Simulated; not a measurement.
# MoCl6Cs2, r2SCAN: a self-consistent calculation at fixed positions

Program: an electronic-structure code (development build), plane waves with its own PAW datasets. The cell is a known structure type with other elements put in, at an estimated volume. It was generated, and needn't be a real material.

## Input

Lengths are in Å, energies in eV and positions fractional. Keys for the starting density, mixing and convergence are left out.

```yaml
crystal:
  lattice:
    - [0.0, 5.047834, 5.047834]
    - [5.047834, 0.0, 5.047834]
    - [5.047834, 5.047834, 0.0]
  atoms:
    - { symbol: Mo, position: [0.0, 0.0, 0.0] }
    - { symbol: Cl, position: [0.765, 0.235, 0.235] }
    - { symbol: Cl, position: [0.235, 0.765, 0.235] }
    - { symbol: Cl, position: [0.235, 0.765, 0.765] }
    - { symbol: Cl, position: [0.765, 0.235, 0.765] }
    - { symbol: Cl, position: [0.235, 0.235, 0.765] }
    - { symbol: Cl, position: [0.765, 0.765, 0.235] }
    - { symbol: Cs, position: [0.25, 0.25, 0.25] }
    - { symbol: Cs, position: [0.75, 0.75, 0.75] }
kpoints:
  mp_grid: { grid: [3, 3, 3], shift: [0.0, 0.0, 0.0] }
magnetization:
  spin_polarized: false
scf:
  occupations: { method: fermi_dirac, width: 0.0317 }
  lower_state_search: "off"
hamiltonian:
  pseudopotentials: { kind: paw }
  xc: r2scan
basis:
  ecutwfc: 500
```

## Result

- Free energy: -22855.4859 eV per cell, -2539.4984 eV per atom (its zero depends on the PAW datasets)
- Energy extrapolated to zero smearing: -22855.4586 eV per cell
- Valence electrons: 74
- k-points at the start of the run: 4
- Spin: not polarised

Electrons near each atom are the smooth valence density's integral over a sphere (radii in Å: Mo 1.40, Cl 1.28, Cs 1.40). The spheres may overlap, only waves up to 11 Å⁻¹ are summed, and the values aren't ionic charges.

| Atom | Electrons |
|---|---|
| Mo 1 | 12.60 |
| Cl 2 | 6.26 |
| Cl 3 | 6.26 |
| Cl 4 | 6.26 |
| Cl 5 | 6.26 |
| Cl 6 | 6.26 |
| Cl 7 | 6.26 |
| Cs 8 | 6.69 |
| Cs 9 | 6.69 |

Long-wave Fourier components of the smooth valence density, as its integral over the cell times exp(-iG·r), in electrons:

| h k l | d, Å | Re | Im |
|---|---|---|---|
| 0 0 1 | 5.829 | 14.8 | 0.00 |
| 0 1 0 | 5.829 | 14.8 | 0.00 |
| 1 0 0 | 5.829 | 14.8 | 0.00 |
| 1 1 1 | 5.829 | 14.8 | 0.00 |
| 0 1 1 | 5.048 | 10.4 | 0.00 |
| 1 0 1 | 5.048 | 10.4 | 0.00 |
| 1 1 0 | 5.048 | 10.4 | 0.00 |
| 0 1 -1 | 3.569 | 8.48 | 0.00 |
| 1 0 -1 | 3.569 | 8.48 | 0.00 |
| 1 1 2 | 3.569 | 8.48 | 0.00 |
| 1 2 1 | 3.569 | 8.48 | 0.00 |
| 1 -1 0 | 3.569 | 8.48 | 0.00 |
| 2 1 1 | 3.569 | 8.48 | 0.00 |
| 0 1 2 | 3.044 | 7.00 | 0.00 |

This state isn't known to be the ground state.
